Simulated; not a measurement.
# Se2Th2, r2SCAN: a self-consistent calculation at fixed positions

Program: an electronic-structure code (development build), plane waves with its own PAW datasets. The cell is strained, with displaced atoms. It was generated, and needn't be a real material.

## Input

Lengths are in Å, energies in eV and positions fractional. Keys for the starting density, mixing and convergence are left out.

```yaml
crystal:
  lattice:
    - [-2.918995, 0.080435, 2.887515]
    - [2.967905, 0.002993, 2.936424]
    - [-0.077443, 5.823624, 0.083428]
  atoms:
    - { symbol: Se, position: [0.994363, 0.995179, 0.499711] }
    - { symbol: Se, position: [0.500503, 0.517607, 0.995425] }
    - { symbol: Th, position: [0.990288, 0.98548, 0.998903] }
    - { symbol: Th, position: [0.48048, 0.515836, 0.494187] }
kpoints:
  mp_grid: { grid: [5, 4, 3], shift: [0.0, 0.5, 0.5] }
magnetization:
  spin_polarized: false
scf:
  occupations: { method: fermi_dirac }
  lower_state_search: "off"
hamiltonian:
  pseudopotentials: { kind: paw }
  xc: r2scan
basis:
  ecutwfc: 500
```

## Result

- Free energy: -37451.9862 eV per cell, -9362.9965 eV per atom (its zero depends on the PAW datasets)
- Energy extrapolated to zero smearing: -37451.9297 eV per cell
- Valence electrons: 56
- k-points at the start of the run: 30
- Spin: not polarised

Electrons near each atom are the smooth valence density's integral over a sphere (radii in Å: Se 1.40, Th 1.40). The spheres may overlap, only waves up to 11 Å⁻¹ are summed, and the values aren't ionic charges.

| Atom | Electrons |
|---|---|
| Se 1 | 15.42 |
| Se 2 | 15.43 |
| Th 3 | 8.63 |
| Th 4 | 8.62 |

Long-wave Fourier components of the smooth valence density, as the integral over the cell of the density times exp(-iG·r), in electrons:

| h k l | d, Å | Re | Im |
|---|---|---|---|
| 0 0 1 | 5.820 | 0.00 | 0.12 |
| 0 1 0 | 4.175 | 0.08 | 3.08 |
| 1 0 0 | 4.103 | 0.03 | 0.10 |
| 1 0 1 | 3.417 | -14.0 | 0.37 |
| 0 1 1 | 3.395 | -13.9 | 0.76 |
| 0 1 -1 | 3.389 | -13.9 | 1.06 |
| 1 0 -1 | 3.293 | -14.1 | 0.63 |
| 1 -1 0 | 2.942 | 28.7 | 1.91 |
| 1 1 0 | 2.911 | 28.3 | 0.12 |
| 0 0 2 | 2.910 | 28.4 | 0.96 |
| 1 -1 1 | 2.655 | 0.01 | 0.49 |
| 1 1 1 | 2.634 | -0.05 | -1.23 |
| 1 -1 -1 | 2.598 | 0.02 | 0.13 |
| 1 1 -1 | 2.574 | -0.11 | -1.60 |

This state isn't known to be the ground state.
